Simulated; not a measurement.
# Sr4Zn4As6, PBE: a self-consistent calculation at fixed positions

Program: an electronic-structure code (development build), plane waves with its own PAW datasets. The cell is strained, with displaced atoms. It was generated, and needn't be a real material.

## Input

Lengths are in Å, energies in eV and positions fractional. Keys for the starting density, mixing and convergence are left out.

```yaml
crystal:
  lattice:
    - [0.031887, 4.315314, -0.024079]
    - [8.309332, -2.0972, -0.197408]
    - [-0.796326, 2.204235, -9.518539]
  atoms:
    - { symbol: Sr, position: [0.263863, 0.880765, 0.353314] }
    - { symbol: Sr, position: [0.71291, 0.125099, 0.663899] }
    - { symbol: Sr, position: [0.387565, 0.732106, 0.941522] }
    - { symbol: Sr, position: [0.569882, 0.265847, 0.041349] }
    - { symbol: Zn, position: [0.986804, 0.777505, 0.688601] }
    - { symbol: Zn, position: [0.981277, 0.25527, 0.329802] }
    - { symbol: Zn, position: [0.389981, 0.466394, 0.639182] }
    - { symbol: Zn, position: [0.580449, 0.524053, 0.338928] }
    - { symbol: As, position: [0.082759, 0.033543, 0.881607] }
    - { symbol: As, position: [0.941158, 0.002291, 0.131064] }
    - { symbol: As, position: [0.21654, 0.532703, 0.208924] }
    - { symbol: As, position: [0.852154, 0.511155, 0.796352] }
    - { symbol: As, position: [0.399652, 0.212797, 0.454592] }
    - { symbol: As, position: [0.585666, 0.762739, 0.552822] }
kpoints:
  mp_grid: { grid: [5, 2, 2], shift: [0.0, 0.0, 0.0] }
magnetization:
  spin_polarized: false
scf:
  occupations: { method: fermi_dirac }
  lower_state_search: "off"
hamiltonian:
  pseudopotentials: { kind: paw }
  xc: pbe
basis:
  ecutwfc: 420
```

## Result

- Free energy: -56599.6960 eV per cell, -4042.8354 eV per atom (its zero depends on the PAW datasets)
- Energy extrapolated to zero smearing: -56599.6760 eV per cell
- Valence electrons: 178
- k-points at the start of the run: 12
- Spin: not polarised

Electrons near each atom are the smooth valence density's integral over a sphere (radii in Å: Sr 1.40, Zn 1.40, As 1.40). The spheres may overlap, only waves up to 11 Å⁻¹ are summed, and the values aren't ionic charges.

| Atom | Electrons |
|---|---|
| Sr 1 | 8.10 |
| Sr 2 | 8.09 |
| Sr 3 | 8.04 |
| Sr 4 | 8.04 |
| Zn 5 | 11.34 |
| Zn 6 | 11.24 |
| Zn 7 | 11.12 |
| Zn 8 | 11.25 |
| As 9 | 14.14 |
| As 10 | 14.10 |
| As 11 | 14.20 |
| As 12 | 14.15 |
| As 13 | 14.21 |
| As 14 | 14.19 |

Long-wave Fourier components of the smooth valence density, as its integral over the cell times exp(-iG·r), in electrons:

| h k l | d, Å | Re | Im |
|---|---|---|---|
| 0 0 1 | 9.524 | -15.4 | 0.82 |
| 0 1 0 | 8.312 | -5.53 | 0.00 |
| 0 1 -1 | 6.458 | 28.2 | -1.68 |
| 0 1 1 | 6.084 | -4.92 | 1.13 |
| 0 0 2 | 4.762 | -14.0 | 2.12 |
| 0 1 -2 | 4.243 | 11.1 | -4.74 |
| 0 2 0 | 4.156 | 10.9 | -10.4 |
| 1 0 0 | 4.098 | 2.14 | -5.81 |
| 1 0 1 | 4.090 | 12.6 | 2.94 |
| 1 -1 1 | 4.087 | 13.8 | -2.14 |
| 1 -1 0 | 4.044 | 24.1 | 1.08 |
| 0 1 2 | 4.029 | 36.6 | -5.72 |
| 0 2 -1 | 3.896 | 28.3 | -1.93 |
| 0 2 1 | 3.728 | 29.2 | -8.48 |

This state isn't known to be the ground state.
